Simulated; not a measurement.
# VF3K, r2SCAN: a self-consistent calculation at fixed positions

Program: an electronic-structure code (development build), plane waves with its own PAW datasets. The cell is strained, with displaced atoms. It was generated, and needn't be a real material.

## Input

Lengths are in Å, energies in eV and positions fractional. Keys for the starting density, mixing and convergence are left out.

```yaml
crystal:
  lattice:
    - [4.161031, 0.0061, -0.003005]
    - [0.0061, 4.158999, 0.016884]
    - [-0.003005, 0.016884, 4.144297]
  atoms:
    - { symbol: V, position: [0.497251, 0.484766, 0.507564] }
    - { symbol: F, position: [0.5086, 0.4917, 0.009877] }
    - { symbol: F, position: [0.004287, 0.493274, 0.510232] }
    - { symbol: F, position: [0.506986, 0.982711, 0.4831] }
    - { symbol: K, position: [0.000453, 0.997309, 0.003587] }
kpoints:
  mp_grid: { grid: [4, 4, 4], shift: [0.0, 0.5, 0.5] }
magnetization:
  spin_polarized: false
scf:
  occupations: { method: fermi_dirac }
  lower_state_search: "off"
hamiltonian:
  pseudopotentials: { kind: paw }
  xc: r2scan
basis:
  ecutwfc: 500
```

## Result

- Free energy: -6893.1455 eV per cell, -1378.6291 eV per atom (its zero depends on the PAW datasets)
- Energy extrapolated to zero smearing: -6893.0288 eV per cell
- Valence electrons: 43
- k-points at the start of the run: 32
- Spin: not polarised

Electrons near each atom are the smooth valence density's integral over a sphere (radii in Å: V 1.40, F 0.96, K 1.40). The spheres may overlap, only waves up to 11 Å⁻¹ are summed, and the values aren't ionic charges.

| Atom | Electrons |
|---|---|
| V 1 | 12.28 |
| F 2 | 6.75 |
| F 3 | 6.75 |
| F 4 | 6.75 |
| K 5 | 7.82 |

Long-wave Fourier components of the smooth valence density, as its integral over the cell times exp(-iG·r), in electrons:

| h k l | d, Å | Re | Im |
|---|---|---|---|
| 1 0 0 | 4.161 | -9.85 | 0.25 |
| 0 1 0 | 4.159 | -9.84 | -0.76 |
| 0 0 1 | 4.144 | -9.81 | -0.32 |
| 0 1 1 | 2.948 | 7.87 | -0.87 |
| 1 1 0 | 2.946 | 7.70 | 0.56 |
| 1 0 -1 | 2.938 | 7.65 | -0.43 |
| 1 -1 0 | 2.937 | 7.74 | -0.11 |
| 1 0 1 | 2.934 | 7.76 | 1.10 |
| 0 1 -1 | 2.924 | 7.60 | 1.32 |
| 1 1 1 | 2.406 | 11.1 | -0.23 |
| 1 -1 -1 | 2.404 | 11.0 | -1.23 |
| 1 1 -1 | 2.396 | 11.2 | -0.52 |
| 1 -1 1 | 2.389 | 11.1 | -0.93 |
| 2 0 0 | 2.080 | 21.7 | -0.85 |

This state isn't known to be the ground state.
